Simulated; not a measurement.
# Cu9N3, PBE: a self-consistent calculation at fixed positions

Program: an electronic-structure code (development build), plane waves with its own PAW datasets. The cell is a slab in vacuum. It was generated, and needn't be a real material.

## Input

Lengths are in Å, energies in eV and positions fractional. Keys for the starting density, mixing and convergence are left out.

```yaml
crystal:
  lattice:
    - [3.986579, 0.0, 0.0]
    - [-0.009279, -3.704641, 0.0]
    - [0.0, 0.0, 26.90452072]
  atoms:
    - { symbol: Cu, position: [0.969817, 0.515172, 0.38714828] }
    - { symbol: Cu, position: [0.029897, 0.592709, 0.53564157] }
    - { symbol: Cu, position: [0.99597, 0.583077, 0.67598352] }
    - { symbol: Cu, position: [0.490414, 0.012235, 0.39206167] }
    - { symbol: Cu, position: [0.506861, 0.040551, 0.5338539] }
    - { symbol: Cu, position: [0.537035, 0.078516, 0.67405556] }
    - { symbol: Cu, position: [0.999239, 0.012754, 0.31593204] }
    - { symbol: Cu, position: [0.028985, 0.037858, 0.46507494] }
    - { symbol: Cu, position: [0.974057, 0.00931, 0.59852661] }
    - { symbol: "N", position: [0.025298, 0.985985, 0.39029774] }
    - { symbol: "N", position: [0.026432, 0.038767, 0.53414381] }
    - { symbol: "N", position: [0.991487, 0.101591, 0.68406797] }
kpoints:
  mp_grid: { grid: [5, 5, 1], shift: [0.5, 0.5, 0.0] }
magnetization:
  spin_polarized: false
scf:
  occupations: { method: fermi_dirac, width: 0.0107 }
  lower_state_search: "off"
hamiltonian:
  pseudopotentials: { kind: paw }
  xc: pbe
efield:
  axis: 3
  dipole_correction: true
  amplitude: 0.038
basis:
  ecutwfc: 420
```

## Result

- Free energy: -60770.6448 eV per cell, -5064.2204 eV per atom (its zero depends on the PAW datasets)
- Energy extrapolated to zero smearing: -60770.6432 eV per cell
- Valence electrons: 186
- k-points at the start of the run: 13
- Spin: not polarised

Electrons near each atom are the smooth valence density's integral over a sphere (radii in Å: Cu 1.40, N 1.02). The spheres may overlap, only waves up to 11 Å⁻¹ are summed, and the values aren't ionic charges.

| Atom | Electrons |
|---|---|
| Cu 1 | 19.18 |
| Cu 2 | 19.49 |
| Cu 3 | 19.07 |
| Cu 4 | 18.71 |
| Cu 5 | 18.76 |
| Cu 6 | 18.71 |
| Cu 7 | 18.22 |
| Cu 8 | 18.86 |
| Cu 9 | 19.08 |
| N 10 | 5.05 |
| N 11 | 5.36 |
| N 12 | 4.90 |

Long-wave Fourier components of the smooth valence density, as its integral over the cell times exp(-iG·r), in electrons:

| h k l | d, Å | Re | Im |
|---|---|---|---|
| 0 0 1 | 26.904 | -135 | 9.72 |
| 0 0 2 | 13.452 | 31.2 | -6.09 |
| 0 0 3 | 8.968 | 36.0 | -6.01 |
| 0 0 4 | 6.726 | -27.2 | 7.15 |
| 0 0 5 | 5.381 | -15.2 | 14.1 |
| 0 0 6 | 4.484 | 28.5 | -45.4 |
| 1 0 0 | 3.987 | 59.6 | 2.59 |
| 1 0 1 | 3.943 | -46.8 | -5.98 |
| 1 0 -1 | 3.943 | -38.1 | 7.06 |
| 0 0 7 | 3.844 | -1.59 | 59.9 |
| 1 0 2 | 3.822 | 12.6 | -4.41 |
| 1 0 -2 | 3.822 | 3.75 | -9.29 |
| 0 1 0 | 3.705 | 59.7 | -3.34 |
| 0 1 1 | 3.670 | -44.6 | -5.01 |

This state isn't known to be the ground state.
